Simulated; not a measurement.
# Fe2Ge2Er, revPBE: a self-consistent calculation at fixed positions

Program: an electronic-structure code (development build), plane waves with its own PAW datasets. The cell is strained, with displaced atoms. It was generated, and needn't be a real material.

## Input

Lengths are in Å, energies in eV and positions fractional. Keys for the starting density, mixing and convergence are left out.

```yaml
crystal:
  lattice:
    - [0.131127, 3.977386, 0.014793]
    - [3.898319, 0.131127, 0.024702]
    - [1.982002, 2.034661, -5.189613]
  atoms:
    - { symbol: Fe, position: [0.759858, 0.243651, 0.514715] }
    - { symbol: Fe, position: [0.271904, 0.781879, 0.492119] }
    - { symbol: Ge, position: [0.404863, 0.386549, 0.235841] }
    - { symbol: Ge, position: [0.627914, 0.630513, 0.763182] }
    - { symbol: Er, position: [0.008356, 0.981066, 0.017213] }
kpoints:
  mp_grid: { grid: [5, 5, 4], shift: [0.0, 0.5, 0.5] }
magnetization:
  spin_polarized: false
scf:
  occupations: { method: fermi_dirac }
  lower_state_search: "off"
hamiltonian:
  pseudopotentials: { kind: paw }
  xc: revpbe
basis:
  ecutwfc: 420
```

## Result

- Free energy: -29661.7215 eV per cell, -5932.3443 eV per atom (its zero depends on the PAW datasets)
- Energy extrapolated to zero smearing: -29661.3575 eV per cell
- Valence electrons: 82
- k-points at the start of the run: 50
- Spin: not polarised

Electrons near each atom are the smooth valence density's integral over a sphere (radii in Å: Fe 1.40, Ge 1.40, Er 1.40). The spheres may overlap, only waves up to 11 Å⁻¹ are summed, and the values aren't ionic charges.

| Atom | Electrons |
|---|---|
| Fe 1 | 15.87 |
| Fe 2 | 15.88 |
| Ge 3 | 13.42 |
| Ge 4 | 13.42 |
| Er 5 | 20.04 |

Long-wave Fourier components of the smooth valence density, as its integral over the cell times exp(-iG·r), in electrons:

| h k l | d, Å | Re | Im |
|---|---|---|---|
| 0 0 1 | 5.209 | -7.68 | -1.41 |
| 1 0 0 | 3.719 | -0.99 | 0.93 |
| 1 0 1 | 3.702 | 0.15 | -1.00 |
| 0 1 0 | 3.660 | 3.83 | 2.53 |
| 0 1 1 | 3.631 | -1.05 | 1.13 |
| 1 1 1 | 2.877 | 11.0 | 0.99 |
| 1 -1 0 | 2.691 | 10.0 | -2.78 |
| 1 0 -1 | 2.623 | 25.7 | -0.54 |
| 0 1 -1 | 2.607 | 20.0 | 2.57 |
| 1 0 2 | 2.605 | 26.2 | -4.90 |
| 0 0 2 | 2.604 | 15.9 | -3.82 |
| 0 1 2 | 2.575 | 22.9 | -1.69 |
| 1 1 0 | 2.533 | 34.5 | -3.06 |
| 1 1 2 | 2.503 | 33.6 | -6.57 |

This state isn't known to be the ground state.
